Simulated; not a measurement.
# Br2K2F8, PBE: a self-consistent calculation at fixed positions

Program: an electronic-structure code (development build), plane waves with its own PAW datasets. The cell is a known structure type with other elements put in, then strained and with its atoms displaced. It was generated, and needn't be a real material.

## Input

Lengths are in Å, energies in eV and positions fractional. Keys for the starting density, mixing and convergence are left out.

```yaml
crystal:
  lattice:
    - [0.001577, 6.183268, 0.012728]
    - [6.286936, 0.001577, 0.018223]
    - [3.127671, 3.080838, -5.614847]
  atoms:
    - { symbol: Br, position: [0.509043, 0.994186, 0.002195] }
    - { symbol: Br, position: [0.007032, 0.502174, 0.985602] }
    - { symbol: K, position: [0.267975, 0.268914, 0.482914] }
    - { symbol: K, position: [0.750907, 0.752974, 0.491084] }
    - { symbol: F, position: [0.761396, 0.277034, 0.764532] }
    - { symbol: F, position: [0.26733, 0.458023, 0.771272] }
    - { symbol: F, position: [0.482503, 0.974, 0.756965] }
    - { symbol: F, position: [0.960507, 0.768752, 0.776368] }
    - { symbol: F, position: [0.741486, 0.529293, 0.250285] }
    - { symbol: F, position: [0.230641, 0.742847, 0.244679] }
    - { symbol: F, position: [0.0463, 0.236785, 0.22105] }
    - { symbol: F, position: [0.541016, 0.03982, 0.244954] }
kpoints:
  mp_grid: { grid: [4, 3, 3], shift: [0.0, 0.0, 0.0] }
magnetization:
  spin_polarized: false
scf:
  occupations: { method: fermi_dirac }
  lower_state_search: "off"
hamiltonian:
  pseudopotentials: { kind: paw }
  xc: pbe
basis:
  ecutwfc: 420
```

## Result

- Free energy: -15106.2544 eV per cell, -1258.8545 eV per atom (its zero depends on the PAW datasets)
- Energy extrapolated to zero smearing: -15106.2544 eV per cell
- Valence electrons: 88
- k-points at the start of the run: 19
- Spin: not polarised

Electrons near each atom are the smooth valence density's integral over a sphere (radii in Å: Br 1.40, K 1.40, F 0.96). The spheres may overlap, only waves up to 11 Å⁻¹ are summed, and the values aren't ionic charges.

| Atom | Electrons |
|---|---|
| Br 1 | 6.67 |
| Br 2 | 6.95 |
| K 3 | 7.81 |
| K 4 | 7.82 |
| F 5 | 6.68 |
| F 6 | 6.72 |
| F 7 | 6.68 |
| F 8 | 6.72 |
| F 9 | 6.67 |
| F 10 | 6.69 |
| F 11 | 6.69 |
| F 12 | 6.66 |

Long-wave Fourier components of the smooth valence density, as its integral over the cell times exp(-iG·r), in electrons:

| h k l | d, Å | Re | Im |
|---|---|---|---|
| 0 0 1 | 5.630 | 0.10 | -1.00 |
| 0 1 0 | 5.503 | -0.77 | -0.75 |
| 0 1 1 | 5.476 | 0.46 | -1.25 |
| 1 0 0 | 5.429 | -0.78 | 0.93 |
| 1 0 1 | 5.410 | 1.05 | -0.77 |
| 1 1 1 | 4.410 | -12.9 | -0.21 |
| 1 -1 0 | 4.407 | -12.1 | -0.42 |
| 1 1 0 | 3.483 | -20.7 | 2.53 |
| 1 -1 1 | 3.472 | -18.4 | 0.58 |
| 1 -1 -1 | 3.469 | -17.4 | 1.46 |
| 1 1 2 | 3.460 | -19.6 | -0.88 |
| 0 1 -1 | 3.231 | 0.33 | -0.04 |
| 0 1 2 | 3.215 | -2.25 | -1.22 |
| 1 0 -1 | 3.214 | 3.17 | -0.22 |

This state isn't known to be the ground state.
